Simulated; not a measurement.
# Mg2Te2, r2SCAN: a self-consistent calculation at fixed positions

Program: an electronic-structure code (development build), plane waves with its own PAW datasets. The cell matches entry 1538744 of the Crystallography Open Database, at 1.038 times its volume per atom.

## Input

Lengths are in Å, energies in eV and positions fractional. Keys for the starting density, mixing and convergence are left out.

```yaml
crystal:
  lattice:
    - [4.5966, 0.0, 0.0]
    - [-2.2983, 3.980777, 0.0]
    - [0.0, 0.0, 7.487193]
  atoms:
    - { symbol: Mg, position: [0.3333, 0.6667, 0.0] }
    - { symbol: Mg, position: [0.6666, 0.3333, 0.5] }
    - { symbol: Te, position: [0.3333, 0.6667, 0.37] }
    - { symbol: Te, position: [0.6666, 0.3333, 0.87] }
kpoints:
  mp_grid: { grid: [5, 5, 3], shift: [0.0, 0.0, 0.5] }
magnetization:
  spin_polarized: false
scf:
  occupations: { method: gaussian, width: 0.0157 }
  lower_state_search: "off"
hamiltonian:
  pseudopotentials: { kind: paw }
  xc: r2scan
basis:
  ecutwfc: 500
```

## Result

- Free energy: -17846.6886 eV per cell, -4461.6722 eV per atom (its zero depends on the PAW datasets)
- Energy extrapolated to zero smearing: -17846.6886 eV per cell
- Valence electrons: 52
- k-points at the start of the run: 18
- Spin: not polarised

Electrons near each atom are the smooth valence density's integral over a sphere (radii in Å: Mg 1.40, Te 1.40). The spheres may overlap, only waves up to 11 Å⁻¹ are summed, and the values aren't ionic charges.

| Atom | Electrons |
|---|---|
| Mg 1 | 8.82 |
| Mg 2 | 8.82 |
| Te 3 | 14.26 |
| Te 4 | 14.26 |

Long-wave Fourier components of the smooth valence density, as its integral over the cell times exp(-iG·r), in electrons:

| h k l | d, Å | Re | Im |
|---|---|---|---|
| 0 1 0 | 3.981 | -19.5 | 0.00 |
| 1 0 0 | 3.981 | -19.5 | -0.01 |
| 1 -1 0 | 3.981 | -19.5 | -0.01 |
| 0 0 2 | 3.744 | 13.9 | 22.4 |
| 0 1 1 | 3.515 | 13.5 | 0.27 |
| 0 1 -1 | 3.515 | -13.5 | 0.27 |
| 1 0 1 | 3.515 | -13.5 | -0.27 |
| 1 0 -1 | 3.515 | 13.5 | -0.27 |
| 1 -1 1 | 3.515 | 13.5 | 0.27 |
| 1 -1 -1 | 3.515 | -13.5 | 0.27 |
| 0 1 2 | 2.727 | -6.25 | -8.54 |
| 0 1 -2 | 2.727 | -6.25 | 8.54 |
| 1 0 2 | 2.727 | -6.25 | -8.55 |
| 1 0 -2 | 2.727 | -6.26 | 8.54 |

This state isn't known to be the ground state.
